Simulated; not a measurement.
# Be10Au2, r2SCAN: a self-consistent calculation at fixed positions

Program: an electronic-structure code (development build), plane waves with its own PAW datasets. The cell is a slab in vacuum. It was generated, and needn't be a real material.

## Input

Lengths are in Å, energies in eV and positions fractional. Keys for the starting density, mixing and convergence are left out.

```yaml
crystal:
  lattice:
    - [4.356021, 0.0, 0.0]
    - [2.135515, -3.796717, 0.0]
    - [0.0, 0.0, 23.18087904]
  atoms:
    - { symbol: Be, position: [0.891548, 0.898901, 0.46777645] }
    - { symbol: Be, position: [0.195111, 0.216986, 0.62440507] }
    - { symbol: Be, position: [0.742746, 0.796304, 0.38822046] }
    - { symbol: Be, position: [0.032174, 0.082019, 0.54238654] }
    - { symbol: Be, position: [0.480246, 0.875377, 0.46687462] }
    - { symbol: Be, position: [0.760085, 0.261284, 0.63249403] }
    - { symbol: Be, position: [0.956578, 0.385712, 0.44529325] }
    - { symbol: Be, position: [0.310052, 0.699107, 0.63331848] }
    - { symbol: Au, position: [0.062699, 0.040812, 0.36668152] }
    - { symbol: Au, position: [0.413403, 0.466691, 0.52964454] }
    - { symbol: Be, position: [0.416115, 0.392515, 0.4062012] }
    - { symbol: Be, position: [0.709418, 0.765965, 0.55659692] }
kpoints:
  mp_grid: { grid: [5, 5, 1], shift: [0.0, 0.0, 0.0] }
magnetization:
  spin_polarized: false
scf:
  occupations: { method: fermi_dirac }
  lower_state_search: "off"
hamiltonian:
  pseudopotentials: { kind: paw }
  xc: r2scan
efield:
  axis: 3
  dipole_correction: true
basis:
  ecutwfc: 500
```

## Result

- Free energy: -27254.3202 eV per cell, -2271.1933 eV per atom (its zero depends on the PAW datasets)
- Energy extrapolated to zero smearing: -27254.2681 eV per cell
- Valence electrons: 58
- k-points at the start of the run: 13
- Spin: not polarised

Electrons near each atom are the smooth valence density's integral over a sphere (radii in Å: Be 1.31, Au 1.40). The spheres may overlap, only waves up to 11 Å⁻¹ are summed, and the values aren't ionic charges.

| Atom | Electrons |
|---|---|
| Be 1 | 2.36 |
| Be 2 | 1.95 |
| Be 3 | 2.21 |
| Be 4 | 2.12 |
| Be 5 | 2.31 |
| Be 6 | 1.94 |
| Be 7 | 2.26 |
| Be 8 | 1.81 |
| Au 9 | 17.93 |
| Au 10 | 18.06 |
| Be 11 | 1.71 |
| Be 12 | 1.83 |

Long-wave Fourier components of the smooth valence density, as its integral over the cell times exp(-iG·r), in electrons:

| h k l | d, Å | Re | Im |
|---|---|---|---|
| 0 0 1 | 23.181 | -47.6 | -8.84 |
| 0 0 2 | 11.590 | 23.5 | 10.1 |
| 0 0 3 | 7.727 | -1.21 | -1.67 |
| 0 0 4 | 5.795 | -7.44 | -11.7 |
| 0 0 5 | 4.636 | 1.81 | 21.8 |
| 0 0 6 | 3.864 | 9.19 | -23.3 |
| 0 1 0 | 3.797 | 0.86 | -5.96 |
| 1 0 0 | 3.797 | 1.55 | -11.3 |
| 1 1 0 | 3.760 | 20.4 | 0.12 |
| 0 1 1 | 3.747 | 1.96 | -7.57 |
| 0 1 -1 | 3.747 | 4.44 | 16.7 |
| 1 0 1 | 3.747 | 0.62 | -1.92 |
| 1 0 -1 | 3.747 | 4.13 | 20.6 |
| 1 1 1 | 3.712 | -23.1 | -7.73 |

This state isn't known to be the ground state.
